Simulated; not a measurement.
# MnP, PBE +U: a self-consistent calculation at fixed positions

Program: an electronic-structure code (development build), plane waves with its own PAW datasets. The cell is a known structure type with other elements put in, at an estimated volume. It was generated, and needn't be a real material.

## Input

Lengths are in Å, energies in eV and positions fractional. Keys for the starting density, mixing and convergence are left out.

```yaml
crystal:
  lattice:
    - [0.0, 2.67146907, 2.67146907]
    - [2.67146907, 0.0, 2.67146907]
    - [2.67146907, 2.67146907, 0.0]
  atoms:
    - { symbol: Mn, position: [0.0, 0.0, 0.0], spin: 4.0 }
    - { symbol: P, position: [0.25, 0.25, 0.25] }
kpoints:
  mp_grid: { grid: [6, 6, 6], shift: [0.0, 0.0, 0.0] }
magnetization:
  spin_polarized: true
scf:
  occupations: { method: fermi_dirac }
hamiltonian:
  pseudopotentials: { kind: paw }
  xc: pbe
  hubbard:
    projectors: all-electron-ortho-atomic
    sites: [{ species: Mn, l: d, u_eff: 6.04 }]
basis:
  ecutwfc: 420
```

## Result

- Free energy: -4652.0885 eV per cell, -2326.0442 eV per atom (its zero depends on the PAW datasets)
- Energy extrapolated to zero smearing: -4652.0780 eV per cell
- Valence electrons: 20
- k-points at the start of the run: 16
- Spin: collinear
- Total spin moment of the cell: about 4.0 μB

Electrons near each atom are the smooth valence density's integral over a sphere (radii in Å: Mn 1.40, P 1.39). The spheres may overlap, only waves up to 11 Å⁻¹ are summed, and the values aren't ionic charges. The spin moments are the program's own, from other spheres that don't overlap.

| Atom | Electrons | Spin moment, μB |
|---|---|---|
| Mn 1 | 14.44 | 4.00 |
| P 2 | 4.84 | -0.33 |

Eigenvalues of the Hubbard occupation matrices (spin up; spin down):

- Mn 1 3d: 0.96 0.96 0.96 0.99 0.99; 0.04 0.04 0.12 0.12 0.12

Long-wave Fourier components of the smooth valence density, as the integral over the cell of the density times exp(-iG·r), in electrons:

| h k l | d, Å | Re | Im |
|---|---|---|---|
| 0 0 1 | 3.085 | 10.4 | -1.95 |
| 0 1 0 | 3.085 | 10.4 | -1.95 |
| 1 0 0 | 3.085 | 10.4 | -1.95 |
| 1 1 1 | 3.085 | 10.4 | 1.95 |
| 0 1 1 | 2.671 | 8.20 | 0.00 |
| 1 0 1 | 2.671 | 8.20 | 0.00 |
| 1 1 0 | 2.671 | 8.20 | 0.00 |
| 0 1 -1 | 1.889 | 7.25 | 0.00 |
| 1 0 -1 | 1.889 | 7.25 | 0.00 |
| 1 1 2 | 1.889 | 7.25 | 0.00 |
| 1 2 1 | 1.889 | 7.25 | 0.00 |
| 1 -1 0 | 1.889 | 7.25 | 0.00 |
| 2 1 1 | 1.889 | 7.25 | 0.00 |
| 0 1 2 | 1.611 | 5.79 | -0.16 |

This state isn't known to be the ground state.
